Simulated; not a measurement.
# Sb12Ru3, PBE: a self-consistent calculation at fixed positions

Program: an electronic-structure code (development build), plane waves with its own PAW datasets. The cell is a known structure type with other elements put in, then strained and with its atoms displaced. It was generated, and needn't be a real material.

## Input

Lengths are in Å, energies in eV and positions fractional. Keys for the starting density, mixing and convergence are left out.

```yaml
crystal:
  lattice:
    - [8.729462, -0.026946, -0.002289]
    - [-3.007455, 7.776321, 0.0423]
    - [-0.031499, -1.05442, 5.363461]
  atoms:
    - { symbol: Sb, position: [0.128838, 0.313892, 0.783019] }
    - { symbol: Sb, position: [0.87717, 0.730685, 0.198051] }
    - { symbol: Sb, position: [0.759334, 0.859162, 0.61864] }
    - { symbol: Sb, position: [0.240609, 0.178055, 0.379013] }
    - { symbol: Ru, position: [0.315813, 0.632457, 0.049365] }
    - { symbol: Ru, position: [0.668744, 0.383778, 0.915986] }
    - { symbol: Sb, position: [0.54123, 0.553525, 0.751749] }
    - { symbol: Sb, position: [0.468271, 0.445381, 0.243191] }
    - { symbol: Ru, position: [0.984595, 0.004913, 0.004967] }
    - { symbol: Sb, position: [0.569572, 0.909483, 0.328609] }
    - { symbol: Sb, position: [0.436636, 0.085756, 0.668021] }
    - { symbol: Sb, position: [0.109555, 0.647995, 0.398388] }
    - { symbol: Sb, position: [0.881554, 0.344074, 0.56999] }
    - { symbol: Sb, position: [0.215258, 0.828929, 0.839055] }
    - { symbol: Sb, position: [0.783223, 0.177364, 0.166549] }
kpoints:
  mp_grid: { grid: [3, 3, 4], shift: [0.5, 0.0, 0.5] }
magnetization:
  spin_polarized: false
scf:
  occupations: { method: fermi_dirac }
  lower_state_search: "off"
hamiltonian:
  pseudopotentials: { kind: paw }
  xc: pbe
basis:
  ecutwfc: 420
```

## Result

- Free energy: -95444.5286 eV per cell, -6362.9686 eV per atom (its zero depends on the PAW datasets)
- Energy extrapolated to zero smearing: -95444.5070 eV per cell
- Valence electrons: 228
- k-points at the start of the run: 18
- Spin: not polarised

Electrons near each atom are the smooth valence density's integral over a sphere (radii in Å: Sb 1.40, Ru 1.40). The spheres may overlap, only waves up to 11 Å⁻¹ are summed, and the values aren't ionic charges.

| Atom | Electrons |
|---|---|
| Sb 1 | 13.29 |
| Sb 2 | 13.28 |
| Sb 3 | 13.38 |
| Sb 4 | 13.32 |
| Ru 5 | 15.24 |
| Ru 6 | 15.32 |
| Sb 7 | 13.38 |
| Sb 8 | 13.33 |
| Ru 9 | 15.11 |
| Sb 10 | 13.41 |
| Sb 11 | 13.31 |
| Sb 12 | 13.31 |
| Sb 13 | 13.48 |
| Sb 14 | 13.34 |
| Sb 15 | 13.45 |

Long-wave Fourier components of the smooth valence density, as its integral over the cell times exp(-iG·r), in electrons:

| h k l | d, Å | Re | Im |
|---|---|---|---|
| 1 0 0 | 8.110 | -2.75 | 2.33 |
| 0 1 0 | 7.629 | -4.40 | -0.47 |
| 1 -1 0 | 6.997 | 6.85 | 4.33 |
| 0 0 1 | 5.369 | 7.16 | 0.10 |
| 0 1 -1 | 4.839 | -17.8 | 7.70 |
| 1 1 0 | 4.748 | 20.2 | 5.63 |
| 1 0 -1 | 4.638 | -2.47 | 2.38 |
| 1 -1 1 | 4.501 | 17.8 | -2.71 |
| 1 0 1 | 4.331 | 8.32 | -4.72 |
| 2 -1 0 | 4.300 | -7.27 | 7.58 |
| 1 -2 0 | 4.082 | -0.96 | 3.89 |
| 2 0 0 | 4.055 | -7.21 | -0.84 |
| 1 -1 -1 | 4.054 | 3.39 | 0.08 |
| 0 1 1 | 4.048 | 2.66 | 2.27 |

This state isn't known to be the ground state.
